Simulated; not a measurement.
# RuNaO2, PBE with spin-orbit coupling: a self-consistent calculation at fixed positions

Program: an electronic-structure code (development build), plane waves with its own PAW datasets. The cell matches entry 4343904 of the Crystallography Open Database, at 1.017 times its volume per atom.

## Input

Lengths are in Å, energies in eV and positions fractional. Keys for the starting density, mixing and convergence are left out.

```yaml
crystal:
  lattice:
    - [1.517622, 2.628598, 0.0]
    - [-1.517622, 2.628598, 0.0]
    - [0.0, -1.752395, 5.52831]
  atoms:
    - { symbol: Ru, position: [0.5, 0.5, 0.5], spin: 2, spin_axis: [0.0, -0.30217, 0.95325] }
    - { symbol: Na, position: [0.0, 0.0, 0.0] }
    - { symbol: O, position: [0.235, 0.235, 0.705] }
    - { symbol: O, position: [0.765, 0.765, 0.295] }
kpoints:
  mp_grid: { grid: [7, 7, 3], shift: [0.0, 0.0, 0.0] }
magnetization:
  noncollinear: true
  spin_orbit: true
scf:
  occupations: { method: fermi_dirac }
hamiltonian:
  pseudopotentials: { kind: paw_fr }
  xc: pbe
basis:
  ecutwfc: 420
```

## Result

- Free energy: -8500.9464 eV per cell, -2125.2366 eV per atom (its zero depends on the PAW datasets)
- Energy extrapolated to zero smearing: -8500.9079 eV per cell
- Valence electrons: 37
- k-points at the start of the run: 44
- Spin: spinor wavefunctions
- Total spin moment of the cell: about (0.0, -1.0, 0.0) μB

Electrons near each atom are the smooth valence density's integral over a sphere (radii in Å: Ru 1.40, Na 1.40, O 0.95). The spheres may overlap, only waves up to 11 Å⁻¹ are summed, and the values aren't ionic charges. The spin moments are the program's own, under a smooth weight round each atom that overlaps its neighbours', so an atom can show some of a neighbour's spin and they needn't add up to the total.

| Atom | Electrons | Spin moment (x, y, z), μB |
|---|---|---|
| Ru 1 | 15.40 | 0.00, -0.74, 0.03 |
| Na 2 | 8.46 | 0.00, 0.00, 0.00 |
| O 3 | 5.69 | 0.00, -0.14, 0.01 |
| O 4 | 5.69 | 0.00, -0.14, 0.01 |

Long-wave Fourier components of the smooth valence density, as its integral over the cell times exp(-iG·r), in electrons:

| h k l | d, Å | Re | Im |
|---|---|---|---|
| 0 0 1 | 5.528 | -8.60 | 0.00 |
| 0 0 2 | 2.764 | 8.08 | 0.00 |
| 0 1 0 | 2.596 | -1.33 | 0.00 |
| 1 0 0 | 2.596 | -1.33 | 0.00 |
| 1 1 -1 | 2.596 | -1.33 | 0.00 |
| 1 1 0 | 2.506 | 6.49 | 0.00 |
| 0 1 -1 | 2.506 | 6.49 | 0.00 |
| 1 0 -1 | 2.506 | 6.49 | 0.00 |
| 0 1 1 | 2.220 | 18.9 | 0.00 |
| 1 0 1 | 2.220 | 18.9 | 0.00 |
| 1 1 -2 | 2.220 | 18.9 | 0.00 |
| 1 1 1 | 2.060 | 2.08 | 0.00 |
| 0 1 -2 | 2.060 | 2.08 | 0.00 |
| 1 0 -2 | 2.060 | 2.08 | 0.00 |

This state isn't known to be the ground state.
